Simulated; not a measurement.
# Au2Re2Br4, r2SCAN: a self-consistent calculation at fixed positions

Program: an electronic-structure code (development build), plane waves with its own PAW datasets. The cell is a known structure type with other elements put in, at an estimated volume. It was generated, and needn't be a real material.

## Input

Lengths are in Å, energies in eV and positions fractional. Keys for the starting density, mixing and convergence are left out.

```yaml
crystal:
  lattice:
    - [4.925046, 0.0, 0.0]
    - [0.0, 4.247419, 0.0]
    - [0.004988, 0.0, 7.148236]
  atoms:
    - { symbol: Au, position: [0.0, 0.0, 0.0] }
    - { symbol: Au, position: [0.0, 0.0, 0.5] }
    - { symbol: Re, position: [0.5, 0.5, 0.0] }
    - { symbol: Re, position: [0.5, 0.5, 0.5] }
    - { symbol: Br, position: [0.6277, 0.0, 0.2509] }
    - { symbol: Br, position: [0.3723, 0.0, 0.7491] }
    - { symbol: Br, position: [0.1089, 0.5, 0.2582] }
    - { symbol: Br, position: [0.8911, 0.5, 0.7418] }
kpoints:
  mp_grid: { grid: [4, 4, 3], shift: [0.0, 0.5, 0.0] }
magnetization:
  spin_polarized: false
scf:
  occupations: { method: methfessel_paxton, width: 0.0119 }
  lower_state_search: "off"
hamiltonian:
  pseudopotentials: { kind: paw }
  xc: r2scan
basis:
  ecutwfc: 500
```

## Result

- Free energy: -59248.5829 eV per cell, -7406.0729 eV per atom (its zero depends on the PAW datasets)
- Energy extrapolated to zero smearing: -59248.5828 eV per cell
- Valence electrons: 96
- k-points at the start of the run: 14
- Spin: not polarised

Electrons near each atom are the smooth valence density's integral over a sphere (radii in Å: Au 1.40, Re 1.40, Br 1.40). The spheres may overlap, only waves up to 11 Å⁻¹ are summed, and the values aren't ionic charges.

| Atom | Electrons |
|---|---|
| Au 1 | 17.88 |
| Au 2 | 17.92 |
| Re 3 | 13.33 |
| Re 4 | 13.40 |
| Br 5 | 6.29 |
| Br 6 | 6.29 |
| Br 7 | 6.29 |
| Br 8 | 6.29 |

Long-wave Fourier components of the smooth valence density, as its integral over the cell times exp(-iG·r), in electrons:

| h k l | d, Å | Re | Im |
|---|---|---|---|
| 0 0 1 | 7.148 | -0.67 | 0.00 |
| 1 0 0 | 4.925 | 8.70 | 0.00 |
| 0 1 0 | 4.247 | 7.63 | 0.00 |
| 1 0 1 | 4.057 | 0.37 | 0.00 |
| 1 0 -1 | 4.054 | -0.94 | 0.00 |
| 0 1 1 | 3.651 | 0.35 | 0.00 |
| 0 1 -1 | 3.651 | 0.35 | 0.00 |
| 0 0 2 | 3.574 | 31.6 | 0.00 |
| 1 1 0 | 3.216 | 33.2 | 0.00 |
| 1 -1 0 | 3.216 | 33.2 | 0.00 |
| 1 1 1 | 2.934 | 7.36 | 0.00 |
| 1 -1 1 | 2.934 | 7.36 | 0.00 |
| 1 1 -1 | 2.933 | -6.92 | 0.00 |
| 1 -1 -1 | 2.933 | -6.92 | 0.00 |

This state isn't known to be the ground state.
